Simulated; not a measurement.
# Au5Cl, PBE: a self-consistent calculation at fixed positions

Program: an electronic-structure code (development build), plane waves with its own PAW datasets. The cell is a known structure type with other elements put in, then strained and with its atoms displaced. It was generated, and needn't be a real material.

## Input

Lengths are in Å, energies in eV and positions fractional. Keys for the starting density, mixing and convergence are left out.

```yaml
crystal:
  lattice:
    - [5.597601, 0.041913, -0.01269]
    - [-2.762503, 4.865523, -0.00994]
    - [-0.010412, -0.015429, 4.626582]
  atoms:
    - { symbol: Au, position: [0.356535, 0.680542, 0.972605] }
    - { symbol: Au, position: [0.662106, 0.32546, 0.992044] }
    - { symbol: Cl, position: [0.992026, 0.002637, 0.990684] }
    - { symbol: Au, position: [0.494113, 0.987581, 0.504313] }
    - { symbol: Au, position: [0.519163, 0.50279, 0.499714] }
    - { symbol: Au, position: [0.99762, 0.509618, 0.506191] }
kpoints:
  mp_grid: { grid: [4, 4, 4], shift: [0.5, 0.5, 0.5] }
magnetization:
  spin_polarized: false
scf:
  occupations: { method: fermi_dirac }
  lower_state_search: "off"
hamiltonian:
  pseudopotentials: { kind: paw }
  xc: pbe
basis:
  ecutwfc: 420
```

## Result

- Free energy: -66825.3181 eV per cell, -11137.5530 eV per atom (its zero depends on the PAW datasets)
- Energy extrapolated to zero smearing: -66825.2846 eV per cell
- Valence electrons: 102
- k-points at the start of the run: 32
- Spin: not polarised

Electrons near each atom are the smooth valence density's integral over a sphere (radii in Å: Au 1.40, Cl 1.28). The spheres may overlap, only waves up to 11 Å⁻¹ are summed, and the values aren't ionic charges.

| Atom | Electrons |
|---|---|
| Au 1 | 17.76 |
| Au 2 | 17.74 |
| Cl 3 | 6.05 |
| Au 4 | 17.84 |
| Au 5 | 17.85 |
| Au 6 | 17.81 |

Long-wave Fourier components of the smooth valence density, as its integral over the cell times exp(-iG·r), in electrons:

| h k l | d, Å | Re | Im |
|---|---|---|---|
| 1 0 0 | 4.888 | -27.8 | 2.85 |
| 0 1 0 | 4.886 | -23.8 | 2.60 |
| 1 -1 0 | 4.826 | -25.1 | -1.19 |
| 0 0 1 | 4.627 | -10.2 | 4.69 |
| 1 0 -1 | 3.372 | 1.00 | 1.24 |
| 0 1 -1 | 3.371 | 7.15 | -0.89 |
| 0 1 1 | 3.348 | 4.14 | -3.13 |
| 1 0 1 | 3.348 | 3.34 | -1.36 |
| 1 -1 -1 | 3.341 | 5.92 | 4.30 |
| 1 -1 1 | 3.339 | 3.09 | 0.39 |
| 1 1 0 | 2.834 | 13.9 | -3.91 |
| 2 -1 0 | 2.799 | 14.2 | -0.36 |
| 1 -2 0 | 2.797 | 14.1 | 3.57 |
| 2 0 0 | 2.444 | 24.1 | -0.27 |

This state isn't known to be the ground state.
